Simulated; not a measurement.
# Na4Au2Sm2, r2SCAN: a self-consistent calculation at fixed positions

Program: an electronic-structure code (development build), plane waves with its own PAW datasets. The cell is a known structure type with other elements put in, at an estimated volume. It was generated, and needn't be a real material.

## Input

Lengths are in Å, energies in eV and positions fractional. Keys for the starting density, mixing and convergence are left out.

```yaml
crystal:
  lattice:
    - [4.45757473, 0.0, 0.0]
    - [2.22878786, -5.26367184, 0.0]
    - [0.0, 0.0, -7.17535292]
  atoms:
    - { symbol: Na, position: [0.36364, 0.27272, 0.94763] }
    - { symbol: Na, position: [0.63636, 0.72728, 0.44763] }
    - { symbol: Na, position: [0.63636, 0.72728, 0.05237] }
    - { symbol: Na, position: [0.36364, 0.27272, 0.55237] }
    - { symbol: Au, position: [0.78946, 0.42108, 0.75] }
    - { symbol: Au, position: [0.21054, 0.57892, 0.25] }
    - { symbol: Sm, position: [0.07593, 0.84814, 0.75] }
    - { symbol: Sm, position: [0.92407, 0.15186, 0.25] }
kpoints:
  mp_grid: { grid: [5, 4, 3], shift: [0.5, 0.5, 0.5] }
magnetization:
  spin_polarized: false
scf:
  occupations: { method: fermi_dirac }
  lower_state_search: standard
hamiltonian:
  pseudopotentials: { kind: paw }
  xc: r2scan
basis:
  ecutwfc: 500
```

## Result

- Free energy: -48787.3948 eV per cell, -6098.4243 eV per atom (its zero depends on the PAW datasets)
- Energy extrapolated to zero smearing: -48787.2198 eV per cell
- Valence electrons: 106
- k-points at the start of the run: 20
- Spin: not polarised

Electrons near each atom are the smooth valence density's integral over a sphere (radii in Å: Na 1.40, Au 1.40, Sm 1.40). The spheres may overlap, only waves up to 11 Å⁻¹ are summed, and the values aren't ionic charges.

| Atom | Electrons |
|---|---|
| Na 1 | 8.62 |
| Na 2 | 8.62 |
| Na 3 | 8.62 |
| Na 4 | 8.62 |
| Au 5 | 18.01 |
| Au 6 | 18.01 |
| Sm 7 | 13.75 |
| Sm 8 | 13.75 |

Long-wave Fourier components of the smooth valence density, as its integral over the cell times exp(-iG·r), in electrons:

| h k l | d, Å | Re | Im |
|---|---|---|---|
| 0 1 0 | 5.264 | -18.3 | 0.00 |
| 0 1 1 | 4.244 | 5.28 | 0.00 |
| 0 1 -1 | 4.244 | -5.28 | 0.00 |
| 1 0 0 | 4.105 | 7.33 | 0.00 |
| 1 1 0 | 4.105 | 7.34 | 0.00 |
| 0 0 2 | 3.588 | -24.7 | 0.00 |
| 1 0 1 | 3.563 | -9.96 | 0.00 |
| 1 0 -1 | 3.563 | 9.96 | 0.00 |
| 1 1 1 | 3.563 | 9.96 | 0.00 |
| 1 1 -1 | 3.563 | -9.96 | 0.00 |
| 0 1 2 | 2.965 | 7.39 | 0.00 |
| 0 1 -2 | 2.965 | 7.39 | 0.00 |
| 1 2 0 | 2.757 | 9.17 | 0.00 |
| 1 -1 0 | 2.757 | 9.17 | 0.00 |

This state isn't known to be the ground state.
